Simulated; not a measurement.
# Ag4Hg2W4, a composed functional: a self-consistent calculation at fixed positions

Program: an electronic-structure code (development build), plane waves with its own PAW datasets. The cell is a known structure type with other elements put in, at an estimated volume. It was generated, and needn't be a real material.

## Input

Lengths are in Å, energies in eV and positions fractional. Keys for the starting density, mixing and convergence are left out.

```yaml
crystal:
  lattice:
    - [3.87218293, 0.0, 0.0]
    - [0.0, 7.67362155, 0.0]
    - [-1.85713141, 0.0, 6.02922343]
  atoms:
    - { symbol: Ag, position: [0.6297, 0.1511, 0.4081] }
    - { symbol: Ag, position: [0.3703, 0.6511, 0.0919] }
    - { symbol: Ag, position: [0.3703, 0.8489, 0.5919] }
    - { symbol: Ag, position: [0.6297, 0.3489, 0.9081] }
    - { symbol: Hg, position: [0.0, 0.0, 0.0] }
    - { symbol: Hg, position: [0.0, 0.5, 0.5] }
    - { symbol: W, position: [0.2014, 0.3705, 0.2338] }
    - { symbol: W, position: [0.7986, 0.8705, 0.2662] }
    - { symbol: W, position: [0.7986, 0.6295, 0.7662] }
    - { symbol: W, position: [0.2014, 0.1295, 0.7338] }
kpoints:
  mp_grid: { grid: [5, 3, 3], shift: [0.0, 0.5, 0.0] }
magnetization:
  spin_polarized: false
scf:
  occupations: { method: fermi_dirac }
  lower_state_search: "off"
hamiltonian:
  pseudopotentials: { kind: paw }
  xc: { exchange: rpbe, correlation: pbe }
basis:
  ecutwfc: 420
```

## Result

- Free energy: -99615.2454 eV per cell, -9961.5245 eV per atom (its zero depends on the PAW datasets)
- Energy extrapolated to zero smearing: -99615.0551 eV per cell
- Valence electrons: 172
- k-points at the start of the run: 16
- Spin: not polarised

Electrons near each atom are the smooth valence density's integral over a sphere (radii in Å: Ag 1.40, Hg 1.40, W 1.40). The spheres may overlap, only waves up to 11 Å⁻¹ are summed, and the values aren't ionic charges.

| Atom | Electrons |
|---|---|
| Ag 1 | 18.52 |
| Ag 2 | 18.52 |
| Ag 3 | 18.52 |
| Ag 4 | 18.52 |
| Hg 5 | 19.32 |
| Hg 6 | 19.32 |
| W 7 | 12.70 |
| W 8 | 12.70 |
| W 9 | 12.70 |
| W 10 | 12.70 |

Long-wave Fourier components of the smooth valence density, as its integral over the cell times exp(-iG·r), in electrons:

| h k l | d, Å | Re | Im |
|---|---|---|---|
| 0 1 1 | 4.741 | -1.41 | 0.00 |
| 0 1 -1 | 4.741 | -1.41 | 0.00 |
| 0 2 0 | 3.837 | 8.76 | 0.00 |
| 1 0 0 | 3.701 | 0.52 | 0.00 |
| 1 1 0 | 3.333 | 9.27 | 0.00 |
| 1 -1 0 | 3.333 | -9.27 | 0.00 |
| 1 1 -1 | 3.313 | 10.5 | 0.00 |
| 1 -1 -1 | 3.313 | 10.5 | 0.00 |
| 0 2 1 | 3.237 | 4.10 | 0.00 |
| 0 2 -1 | 3.237 | -4.10 | 0.00 |
| 0 0 2 | 3.015 | 16.7 | 0.00 |
| 0 1 2 | 2.806 | 31.6 | 0.00 |
| 0 1 -2 | 2.806 | -31.6 | 0.00 |
| 1 0 -2 | 2.771 | 38.7 | 0.00 |

This state isn't known to be the ground state.
